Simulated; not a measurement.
# Cu2O4H4, PBE +U: a self-consistent calculation at fixed positions

Program: an electronic-structure code (development build), plane waves with its own PAW datasets. The cell is a known structure type with other elements put in, at an estimated volume. It was generated, and needn't be a real material.

## Input

Lengths are in Å, energies in eV and positions fractional. Keys for the starting density, mixing and convergence are left out.

```yaml
crystal:
  lattice:
    - [1.63673185, 2.83490002, 0.0]
    - [-3.2734637, 5.66980005, 0.0]
    - [0.0, 0.0, 4.51234355]
  atoms:
    - { symbol: Cu, position: [0.0, 0.0, 0.0], spin: 1.0 }
    - { symbol: Cu, position: [0.0, 0.5, 0.0], spin: 1.0 }
    - { symbol: O, position: [0.3333, 0.1667, 0.226] }
    - { symbol: O, position: [0.3333, 0.6667, 0.226] }
    - { symbol: O, position: [0.6667, 0.3333, 0.774] }
    - { symbol: O, position: [0.6667, 0.8333, 0.774] }
    - { symbol: H, position: [0.3333, 0.1667, 0.446] }
    - { symbol: H, position: [0.3333, 0.6667, 0.446] }
    - { symbol: H, position: [0.6667, 0.3333, 0.554] }
    - { symbol: H, position: [0.6667, 0.8333, 0.554] }
kpoints:
  mp_grid: { grid: [6, 3, 4], shift: [0.0, 0.0, 0.0] }
magnetization:
  spin_polarized: true
scf:
  occupations: { method: fermi_dirac, width: 0.016 }
  lower_state_search: "off"
hamiltonian:
  pseudopotentials: { kind: paw }
  xc: pbe
  hubbard:
    projectors: all-electron-ortho-atomic
    sites:
      - { l: d, u_eff: 5.11, site: 0 }
      - { l: d, u_eff: 5.11, site: 1 }
      - { l: p, u_eff: 0.0, site: 2 }
      - { l: p, u_eff: 0.0, site: 3 }
      - { l: p, u_eff: 0.0, site: 4 }
      - { l: p, u_eff: 0.0, site: 5 }
    v: [{ species: [Cu, O], l: [d, p], v: 1.14, r_cut: 2.577 }]
basis:
  ecutwfc: 420
```

## Result

- Free energy: -15579.1400 eV per cell, -1557.9140 eV per atom (its zero depends on the PAW datasets)
- Energy extrapolated to zero smearing: -15579.1400 eV per cell
- Valence electrons: 66
- k-points at the start of the run: 38 (the crystal's symmetry wasn't imposed)
- Spin: collinear
- Total spin moment of the cell: about 2.0 μB

Electrons near each atom are the smooth valence density's integral over a sphere (radii in Å: Cu 1.40, O 0.95, H 0.66). The spheres may overlap, only waves up to 11 Å⁻¹ are summed, and the values aren't ionic charges. The spin moments are the program's own, from other spheres that don't overlap.

| Atom | Electrons | Spin moment, μB |
|---|---|---|
| Cu 1 | 18.41 | 0.68 |
| Cu 2 | 18.41 | 0.68 |
| O 3 | 5.79 | 0.06 |
| O 4 | 5.79 | 0.06 |
| O 5 | 5.79 | 0.06 |
| O 6 | 5.79 | 0.06 |
| H 7 | 0.99 | 0.00 |
| H 8 | 0.99 | 0.00 |
| H 9 | 0.99 | 0.00 |
| H 10 | 0.99 | 0.00 |

Long-wave Fourier components of the smooth valence density, as its integral over the cell times exp(-iG·r), in electrons:

| h k l | d, Å | Re | Im |
|---|---|---|---|
| 0 0 1 | 4.512 | 33.7 | 0.00 |
| 0 2 0 | 2.835 | 18.6 | 0.00 |
| 1 0 0 | 2.835 | 18.6 | 0.00 |
| 1 2 0 | 2.835 | 18.6 | 0.00 |
| 1 1 1 | 2.650 | 0.07 | 0.00 |
| 1 1 -1 | 2.650 | -0.07 | 0.00 |
| 0 2 1 | 2.401 | 12.1 | 0.00 |
| 0 2 -1 | 2.401 | 38.7 | 0.00 |
| 1 0 1 | 2.401 | 12.1 | 0.00 |
| 1 0 -1 | 2.401 | 38.8 | 0.00 |
| 1 2 1 | 2.401 | 38.8 | 0.00 |
| 1 2 -1 | 2.401 | 12.1 | 0.00 |
| 0 0 2 | 2.256 | 12.3 | 0.00 |
| 1 -1 0 | 2.143 | -0.10 | 0.00 |

This state isn't known to be the ground state.
